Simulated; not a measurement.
# Ni2Au4S4, a composed functional: a self-consistent calculation at fixed positions

Program: an electronic-structure code (development build), plane waves with its own PAW datasets. The cell is a known structure type with other elements put in, then strained and with its atoms displaced. It was generated, and needn't be a real material.

## Input

Lengths are in Å, energies in eV and positions fractional. Keys for the starting density, mixing and convergence are left out.

```yaml
crystal:
  lattice:
    - [-0.000225, 5.912066, 0.012059]
    - [5.8857, -0.000225, -0.000318]
    - [2.943056, 2.943854, -5.939836]
  atoms:
    - { symbol: Ni, position: [0.407155, 0.680558, 0.737369] }
    - { symbol: Ni, position: [0.617361, 0.351777, 0.263147] }
    - { symbol: Au, position: [0.941269, 0.472223, 0.512822] }
    - { symbol: Au, position: [0.483667, 0.986858, 0.977784] }
    - { symbol: Au, position: [0.9523, 0.035434, 0.51012] }
    - { symbol: Au, position: [0.018387, 0.036806, 0.005834] }
    - { symbol: S, position: [0.121532, 0.382072, 0.207239] }
    - { symbol: S, position: [0.393151, 0.154173, 0.735665] }
    - { symbol: S, position: [0.849893, 0.605309, 0.796403] }
    - { symbol: S, position: [0.602993, 0.833136, 0.306391] }
kpoints:
  mp_grid: { grid: [4, 4, 3], shift: [0.5, 0.0, 0.0] }
magnetization:
  spin_polarized: false
scf:
  occupations: { method: fermi_dirac }
  lower_state_search: "off"
hamiltonian:
  pseudopotentials: { kind: paw }
  xc:
    exchange: { pbe: { weight: 1.0, kappa: 1.145, mu: 0.1243 } }
    correlation: lyp
basis:
  ecutwfc: 420
```

## Result

- Free energy: -67058.5531 eV per cell, -6705.8553 eV per atom (its zero depends on the PAW datasets)
- Energy extrapolated to zero smearing: -67058.3557 eV per cell
- Valence electrons: 136
- k-points at the start of the run: 24
- Spin: not polarised

Electrons near each atom are the smooth valence density's integral over a sphere (radii in Å: Ni 1.38, Au 1.40, S 1.32). The spheres may overlap, only waves up to 11 Å⁻¹ are summed, and the values aren't ionic charges.

| Atom | Electrons |
|---|---|
| Ni 1 | 16.94 |
| Ni 2 | 16.88 |
| Au 3 | 17.95 |
| Au 4 | 18.29 |
| Au 5 | 18.09 |
| Au 6 | 18.02 |
| S 7 | 5.54 |
| S 8 | 6.27 |
| S 9 | 5.27 |
| S 10 | 5.22 |

Long-wave Fourier components of the smooth valence density, as its integral over the cell times exp(-iG·r), in electrons:

| h k l | d, Å | Re | Im |
|---|---|---|---|
| 0 0 1 | 5.946 | -2.23 | 4.33 |
| 1 0 0 | 5.303 | 3.59 | 9.46 |
| 1 0 1 | 5.285 | -6.80 | -17.5 |
| 0 1 1 | 5.275 | 4.29 | 7.20 |
| 0 1 0 | 5.275 | 12.8 | -7.04 |
| 1 -1 0 | 4.171 | -4.88 | 5.69 |
| 1 1 1 | 4.171 | 4.92 | -5.37 |
| 1 -1 -1 | 3.420 | 18.1 | -0.49 |
| 1 1 0 | 3.419 | 15.6 | -18.4 |
| 1 1 2 | 3.410 | -14.6 | -12.2 |
| 1 -1 1 | 3.410 | -14.9 | -6.76 |
| 1 0 -1 | 3.299 | -35.6 | -9.12 |
| 0 1 2 | 3.288 | 37.9 | -4.50 |
| 0 1 -1 | 3.288 | 46.6 | -1.40 |

This state isn't known to be the ground state.
